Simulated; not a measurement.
# In2Te4K2, a composed functional: a self-consistent calculation at fixed positions

Program: an electronic-structure code (development build), plane waves with its own PAW datasets. The cell matches entry 7222840 of the Crystallography Open Database, at 1.010 times its volume per atom.

## Input

Lengths are in Å, energies in eV and positions fractional. Keys for the starting density, mixing and convergence are left out.

```yaml
crystal:
  lattice:
    - [-4.273579, 4.273579, 3.706778]
    - [4.273579, -4.273579, 3.706778]
    - [4.273579, 4.273579, -3.706778]
  atoms:
    - { symbol: In, position: [0.75, 0.25, 0.5] }
    - { symbol: In, position: [0.25, 0.75, 0.5] }
    - { symbol: Te, position: [0.677, 0.177, 0.854] }
    - { symbol: Te, position: [0.177, 0.323, 0.5] }
    - { symbol: Te, position: [0.323, 0.823, 0.146] }
    - { symbol: Te, position: [0.823, 0.677, 0.5] }
    - { symbol: K, position: [0.25, 0.25, 0.0] }
    - { symbol: K, position: [0.75, 0.75, 0.0] }
kpoints:
  mp_grid: { grid: [3, 3, 3], shift: [0.0, 0.0, 0.0] }
magnetization:
  spin_polarized: false
scf:
  occupations: { method: fermi_dirac }
  lower_state_search: "off"
hamiltonian:
  pseudopotentials: { kind: paw }
  xc:
    exchange: { pbe: { weight: 1.0, kappa: 0.674, mu: 0.1234 } }
    correlation: lda
basis:
  ecutwfc: 420
```

## Result

- Free energy: -42011.5967 eV per cell, -5251.4496 eV per atom (its zero depends on the PAW datasets)
- Energy extrapolated to zero smearing: -42011.5963 eV per cell
- Valence electrons: 108
- k-points at the start of the run: 6
- Spin: not polarised

Electrons near each atom are the smooth valence density's integral over a sphere (radii in Å: In 1.40, Te 1.40, K 1.40). The spheres may overlap, only waves up to 11 Å⁻¹ are summed, and the values aren't ionic charges.

| Atom | Electrons |
|---|---|
| In 1 | 11.45 |
| In 2 | 11.45 |
| Te 3 | 14.18 |
| Te 4 | 14.18 |
| Te 5 | 14.18 |
| Te 6 | 14.18 |
| K 7 | 7.83 |
| K 8 | 7.83 |

Long-wave Fourier components of the smooth valence density, as its integral over the cell times exp(-iG·r), in electrons:

| h k l | d, Å | Re | Im |
|---|---|---|---|
| 0 0 1 | 6.044 | -18.0 | 0.00 |
| 1 -1 0 | 6.044 | -18.0 | 0.00 |
| 1 -1 1 | 4.274 | 2.76 | 0.00 |
| 1 -1 -1 | 4.274 | 2.76 | 0.00 |
| 1 1 -1 | 3.707 | 15.2 | 0.00 |
| 1 0 1 | 3.397 | -29.8 | 0.00 |
| 0 1 1 | 3.397 | 29.8 | 0.00 |
| 0 1 -2 | 3.397 | -29.8 | 0.00 |
| 1 -2 1 | 3.397 | 29.8 | 0.00 |
| 2 -1 0 | 3.397 | 29.8 | 0.00 |
| 1 0 -2 | 3.397 | 29.8 | 0.00 |
| 1 -2 0 | 3.397 | -29.8 | 0.00 |
| 2 -1 -1 | 3.397 | -29.8 | 0.00 |
| 1 1 0 | 3.160 | -2.51 | 0.00 |

This state isn't known to be the ground state.
